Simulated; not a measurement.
# SeCu2MgO12, a composed functional: a self-consistent calculation at fixed positions

Program: an electronic-structure code (development build), plane waves with its own PAW datasets. The cell is a known structure type with other elements put in, then strained and with its atoms displaced. It was generated, and needn't be a real material.

## Input

Lengths are in Å, energies in eV and positions fractional. Keys for the starting density, mixing and convergence are left out.

```yaml
crystal:
  lattice:
    - [2.573419, 4.42168, 0.141951]
    - [-2.639721, 4.459959, -0.154228]
    - [0.541491, -0.012959, 9.684167]
  atoms:
    - { symbol: Se, position: [0.002817, 0.995416, 0.999827] }
    - { symbol: Cu, position: [0.328227, 0.307706, 0.991705] }
    - { symbol: Cu, position: [0.655113, 0.681741, 0.000589] }
    - { symbol: Mg, position: [0.005306, 0.995278, 0.482529] }
    - { symbol: O, position: [0.316203, 0.682862, 0.120331] }
    - { symbol: O, position: [0.98429, 0.317539, 0.112846] }
    - { symbol: O, position: [0.670504, 0.014415, 0.100958] }
    - { symbol: O, position: [0.972629, 0.722701, 0.906864] }
    - { symbol: O, position: [0.675934, 0.345943, 0.893798] }
    - { symbol: O, position: [0.304759, 0.032112, 0.892868] }
    - { symbol: O, position: [0.302489, 0.70912, 0.385961] }
    - { symbol: O, position: [0.025229, 0.304207, 0.370403] }
    - { symbol: O, position: [0.691976, 0.01137, 0.361238] }
    - { symbol: O, position: [0.021964, 0.674393, 0.612679] }
    - { symbol: O, position: [0.684873, 0.301176, 0.626007] }
    - { symbol: O, position: [0.333377, 0.982911, 0.616407] }
kpoints:
  mp_grid: { grid: [4, 4, 2], shift: [0.0, 0.5, 0.0] }
magnetization:
  spin_polarized: false
scf:
  occupations: { method: fermi_dirac }
  lower_state_search: "off"
hamiltonian:
  pseudopotentials: { kind: paw }
  xc: { exchange: rpbe, correlation: pbe }
basis:
  ecutwfc: 420
```

## Result

- Free energy: -27452.5462 eV per cell, -1715.7841 eV per atom (its zero depends on the PAW datasets)
- Energy extrapolated to zero smearing: -27452.1064 eV per cell
- Valence electrons: 136
- k-points at the start of the run: 16
- Spin: not polarised

Electrons near each atom are the smooth valence density's integral over a sphere (radii in Å: Se 1.40, Cu 1.40, Mg 1.40, O 0.95). The spheres may overlap, only waves up to 11 Å⁻¹ are summed, and the values aren't ionic charges.

| Atom | Electrons |
|---|---|
| Se 1 | 16.35 |
| Cu 2 | 19.19 |
| Cu 3 | 19.05 |
| Mg 4 | 10.47 |
| O 5 | 5.41 |
| O 6 | 5.50 |
| O 7 | 5.58 |
| O 8 | 5.73 |
| O 9 | 5.48 |
| O 10 | 5.64 |
| O 11 | 5.28 |
| O 12 | 5.16 |
| O 13 | 5.17 |
| O 14 | 5.14 |
| O 15 | 5.17 |
| O 16 | 5.13 |

Long-wave Fourier components of the smooth valence density, as its integral over the cell times exp(-iG·r), in electrons:

| h k l | d, Å | Re | Im |
|---|---|---|---|
| 0 0 1 | 9.638 | 44.5 | -1.64 |
| 0 0 2 | 4.819 | 62.4 | 3.09 |
| 0 1 0 | 4.508 | 13.7 | -0.46 |
| 1 0 0 | 4.452 | 7.58 | -1.74 |
| 1 1 0 | 4.441 | 6.33 | -1.28 |
| 0 1 -1 | 4.247 | -8.86 | 0.24 |
| 1 0 1 | 4.197 | -12.1 | -0.39 |
| 1 1 -1 | 4.035 | -14.4 | -0.18 |
| 1 1 1 | 4.031 | -15.7 | -2.95 |
| 0 1 1 | 3.938 | -7.14 | -2.90 |
| 1 0 -1 | 3.902 | -12.3 | 4.28 |
| 0 1 -2 | 3.467 | 5.58 | -0.41 |
| 1 0 2 | 3.438 | 5.91 | 0.44 |
| 1 1 -2 | 3.268 | 1.30 | -0.39 |

This state isn't known to be the ground state.
